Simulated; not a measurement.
# La4V4O6Se4, PBE +U: a self-consistent calculation at fixed positions

Program: an electronic-structure code (development build), plane waves with its own PAW datasets. The cell is a known structure type with other elements put in, at an estimated volume. It was generated, and needn't be a real material.

## Input

Lengths are in Å, energies in eV and positions fractional. Keys for the starting density, mixing and convergence are left out.

```yaml
crystal:
  lattice:
    - [0.0, 4.04635188, 0.0]
    - [8.09270376, 0.0, 0.0]
    - [2.02317643, 2.02317643, -9.15974845]
  atoms:
    - { symbol: La, position: [0.68311, 0.341555, 0.63378] }
    - { symbol: La, position: [0.68311, 0.841555, 0.63378] }
    - { symbol: La, position: [0.31689, 0.158445, 0.36622] }
    - { symbol: La, position: [0.31689, 0.658445, 0.36622] }
    - { symbol: V, position: [0.0, 0.25, 0.0] }
    - { symbol: V, position: [0.0, 0.75, 0.0] }
    - { symbol: V, position: [0.5, 0.0, 0.0] }
    - { symbol: V, position: [0.5, 0.5, 0.0] }
    - { symbol: O, position: [0.25, 0.375, 0.5] }
    - { symbol: O, position: [0.25, 0.875, 0.5] }
    - { symbol: O, position: [0.75, 0.125, 0.5] }
    - { symbol: O, position: [0.75, 0.625, 0.5] }
    - { symbol: O, position: [0.5, 0.25, 0.0] }
    - { symbol: O, position: [0.5, 0.75, 0.0] }
    - { symbol: Se, position: [0.09517, 0.047585, 0.80966] }
    - { symbol: Se, position: [0.09517, 0.547585, 0.80966] }
    - { symbol: Se, position: [0.90483, 0.452415, 0.19034] }
    - { symbol: Se, position: [0.90483, 0.952415, 0.19034] }
kpoints:
  mp_grid: { grid: [5, 3, 2], shift: [0.0, 0.0, 0.0] }
magnetization:
  spin_polarized: true
scf:
  occupations: { method: fermi_dirac, width: 0.1309 }
hamiltonian:
  pseudopotentials: { kind: paw }
  xc: pbe
  hubbard:
    projectors: all-electron-ortho-atomic
    sites: [{ species: V, l: d, u_eff: 3.98 }]
basis:
  ecutwfc: 420
```

## Result

- Free energy: -61948.1283 eV per cell, -3441.5627 eV per atom (its zero depends on the PAW datasets)
- Energy extrapolated to zero smearing: -61948.1266 eV per cell
- Valence electrons: 196
- k-points at the start of the run: 16
- Spin: collinear
- Total spin moment of the cell: about 0.0 μB

Electrons near each atom are the smooth valence density's integral over a sphere (radii in Å: La 1.40, V 1.40, O 0.95, Se 1.40). The spheres may overlap, only waves up to 11 Å⁻¹ are summed, and the values aren't ionic charges. The spin moments are the program's own, from other spheres that don't overlap.

| Atom | Electrons | Spin moment, μB |
|---|---|---|
| La 1 | 8.31 | 0.00 |
| La 2 | 8.31 | 0.00 |
| La 3 | 8.31 | 0.00 |
| La 4 | 8.31 | 0.00 |
| V 5 | 12.37 | -2.04 |
| V 6 | 12.37 | -2.04 |
| V 7 | 12.37 | 2.04 |
| V 8 | 12.37 | 2.04 |
| O 9 | 5.72 | 0.00 |
| O 10 | 5.72 | 0.00 |
| O 11 | 5.72 | 0.00 |
| O 12 | 5.72 | 0.00 |
| O 13 | 5.81 | 0.00 |
| O 14 | 5.81 | 0.00 |
| Se 15 | 15.23 | 0.00 |
| Se 16 | 15.23 | 0.00 |
| Se 17 | 15.23 | 0.00 |
| Se 18 | 15.23 | 0.00 |

Long-wave Fourier components of the smooth valence density, as its integral over the cell times exp(-iG·r), in electrons:

| h k l | d, Å | Re | Im |
|---|---|---|---|
| 0 0 1 | 9.160 | 33.8 | 0.00 |
| 0 0 2 | 4.580 | 32.2 | 0.00 |
| 0 2 1 | 3.951 | 22.0 | 0.00 |
| 1 0 0 | 3.951 | 22.0 | 0.00 |
| 1 0 1 | 3.951 | 22.0 | 0.00 |
| 0 2 0 | 3.951 | 22.0 | 0.00 |
| 0 2 2 | 3.373 | -1.70 | 0.00 |
| 1 0 2 | 3.373 | -1.70 | 0.00 |
| 1 0 -1 | 3.373 | -1.70 | 0.00 |
| 0 2 -1 | 3.373 | -1.70 | 0.00 |
| 0 0 3 | 3.053 | -1.66 | 0.00 |
| 1 2 1 | 2.861 | 16.1 | 0.00 |
| 1 -2 0 | 2.861 | 16.1 | 0.00 |
| 1 -2 -1 | 2.731 | 0.28 | 0.00 |

This state isn't known to be the ground state.
